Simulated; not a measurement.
# I6La3, r2SCAN: a self-consistent calculation at fixed positions

Program: an electronic-structure code (development build), plane waves with its own PAW datasets. The system is an isolated atom, molecule or cluster in a periodic box.

## Input

Lengths are in Å, energies in eV and positions fractional. Keys for the starting density, mixing and convergence are left out.

```yaml
crystal:
  lattice:
    - [13.767597, 0.0, 0.0]
    - [0.0, 13.767597, 0.0]
    - [0.0, 0.0, 13.767597]
  atoms:
    - { symbol: I, position: [0.265108056, 0.342764248, 0.550484811] }
    - { symbol: I, position: [0.265108056, 0.657235752, 0.550484811] }
    - { symbol: La, position: [0.521586405, 0.342764248, 0.66967436] }
    - { symbol: I, position: [0.659278462, 0.342764248, 0.32273574] }
    - { symbol: La, position: [0.730197677, 0.5, 0.479156405] }
    - { symbol: La, position: [0.521586405, 0.657235752, 0.66967436] }
    - { symbol: I, position: [0.659278462, 0.657235752, 0.32273574] }
    - { symbol: I, position: [0.5, 0.5, 0.5] }
    - { symbol: I, position: [0.689863172, 0.5, 0.708894051] }
kpoints:
  mp_grid: { grid: [1, 1, 1], shift: [0.0, 0.0, 0.0] }
magnetization:
  spin_polarized: false
scf:
  occupations: { method: fermi_dirac, width: 0.0292 }
  lower_state_search: "off"
hamiltonian:
  pseudopotentials: { kind: paw }
  xc: r2scan
total_charge: -1
basis:
  ecutwfc: 500
```

## Result

- Free energy: -63968.0940 eV per cell, -7107.5660 eV per atom (its zero depends on the PAW datasets)
- Energy extrapolated to zero smearing: -63968.0729 eV per cell
- Valence electrons: 136
- k-points at the start of the run: 1
- Spin: not polarised

Electrons near each atom are the smooth valence density's integral over a sphere (radii in Å: I 1.40, La 1.40). The spheres may overlap, only waves up to 11 Å⁻¹ are summed, and the values aren't ionic charges.

| Atom | Electrons |
|---|---|
| I 1 | 15.06 |
| I 2 | 15.06 |
| La 3 | 8.15 |
| I 4 | 15.10 |
| La 5 | 8.14 |
| La 6 | 8.15 |
| I 7 | 15.10 |
| I 8 | 15.13 |
| I 9 | 15.15 |

Long-wave Fourier components of the smooth valence density, as its integral over the cell times exp(-iG·r), in electrons:

| h k l | d, Å | Re | Im |
|---|---|---|---|
| 0 0 1 | 13.768 | -87.7 | 12.8 |
| 0 1 0 | 13.768 | -91.5 | 0.00 |
| 1 0 0 | 13.768 | -65.3 | 22.7 |
| 0 1 1 | 9.735 | 59.6 | -13.3 |
| 0 1 -1 | 9.735 | 59.6 | 13.3 |
| 1 0 1 | 9.735 | 58.3 | -2.63 |
| 1 0 -1 | 9.735 | 19.5 | 11.7 |
| 1 1 0 | 9.735 | 45.3 | -23.0 |
| 1 -1 0 | 9.735 | 45.3 | -23.0 |
| 1 1 1 | 7.949 | -33.4 | 9.42 |
| 1 1 -1 | 7.949 | -24.5 | -3.17 |
| 1 -1 1 | 7.949 | -33.4 | 9.42 |
| 1 -1 -1 | 7.949 | -24.5 | -3.17 |
| 0 0 2 | 6.884 | 7.07 | -14.1 |

This state isn't known to be the ground state.
